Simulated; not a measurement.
# LaBi2O4I, RPBE: a self-consistent calculation at fixed positions

Program: an electronic-structure code (development build), plane waves with its own PAW datasets. The cell is a known structure type with other elements put in, at an estimated volume, with no exact symmetry. It was generated, and needn't be a real material.

## Input

Lengths are in Å, energies in eV and positions fractional. Keys for the starting density, mixing and convergence are left out.

```yaml
crystal:
  lattice:
    - [4.05496594, -0.02239667, 0.10128282]
    - [-0.02239667, 4.02546689, -0.15776732]
    - [0.24443594, -0.3807543, 9.64140065]
  atoms:
    - { symbol: La, position: [0.923494, 0.982165, 0.037789] }
    - { symbol: Bi, position: [0.564475, 0.477782, 0.73149] }
    - { symbol: Bi, position: [0.508076, 0.474065, 0.268948] }
    - { symbol: O, position: [0.521902, 0.053784, 0.827776] }
    - { symbol: O, position: [0.057088, 0.504813, 0.831159] }
    - { symbol: O, position: [0.418631, 0.984442, 0.182776] }
    - { symbol: O, position: [0.018373, 0.481666, 0.155545] }
    - { symbol: I, position: [0.022173, 0.001615, 0.534976] }
kpoints:
  mp_grid: { grid: [5, 5, 2], shift: [0.5, 0.5, 0.0] }
magnetization:
  spin_polarized: false
scf:
  occupations: { method: fermi_dirac, width: 0.1086 }
  lower_state_search: "off"
hamiltonian:
  pseudopotentials: { kind: paw }
  xc: rpbe
basis:
  ecutwfc: 420
```

## Result

- Free energy: -40884.9831 eV per cell, -5110.6229 eV per atom (its zero depends on the PAW datasets)
- Energy extrapolated to zero smearing: -40884.9715 eV per cell
- Valence electrons: 82
- k-points at the start of the run: 26
- Spin: not polarised

Electrons near each atom are the smooth valence density's integral over a sphere (radii in Å: La 1.40, Bi 1.40, O 0.95, I 1.40). The spheres may overlap, only waves up to 11 Å⁻¹ are summed, and the values aren't ionic charges.

| Atom | Electrons |
|---|---|
| La 1 | 8.26 |
| Bi 2 | 12.87 |
| Bi 3 | 12.73 |
| O 4 | 5.67 |
| O 5 | 5.62 |
| O 6 | 5.72 |
| O 7 | 5.71 |
| I 8 | 15.13 |

Long-wave Fourier components of the smooth valence density, as the integral over the cell of the density times exp(-iG·r), in electrons:

| h k l | d, Å | Re | Im |
|---|---|---|---|
| 0 0 1 | 9.610 | 1.83 | 1.49 |
| 0 0 2 | 4.805 | -14.7 | -8.77 |
| 1 0 0 | 4.051 | -1.06 | 1.25 |
| 0 1 0 | 4.016 | -1.55 | -4.10 |
| 0 1 -1 | 3.813 | -6.26 | -0.40 |
| 1 0 1 | 3.801 | -7.66 | 3.46 |
| 1 0 -1 | 3.668 | 0.51 | -0.05 |
| 0 1 1 | 3.607 | -3.71 | 0.73 |
| 0 1 -2 | 3.207 | 27.1 | 9.47 |
| 0 0 3 | 3.203 | -17.8 | 3.31 |
| 1 0 2 | 3.176 | 29.5 | -8.65 |
| 1 0 -2 | 3.024 | 28.7 | 6.55 |
| 0 1 2 | 2.969 | 27.4 | -2.40 |
| 1 -1 0 | 2.864 | 9.95 | -5.56 |

This state isn't known to be the ground state.
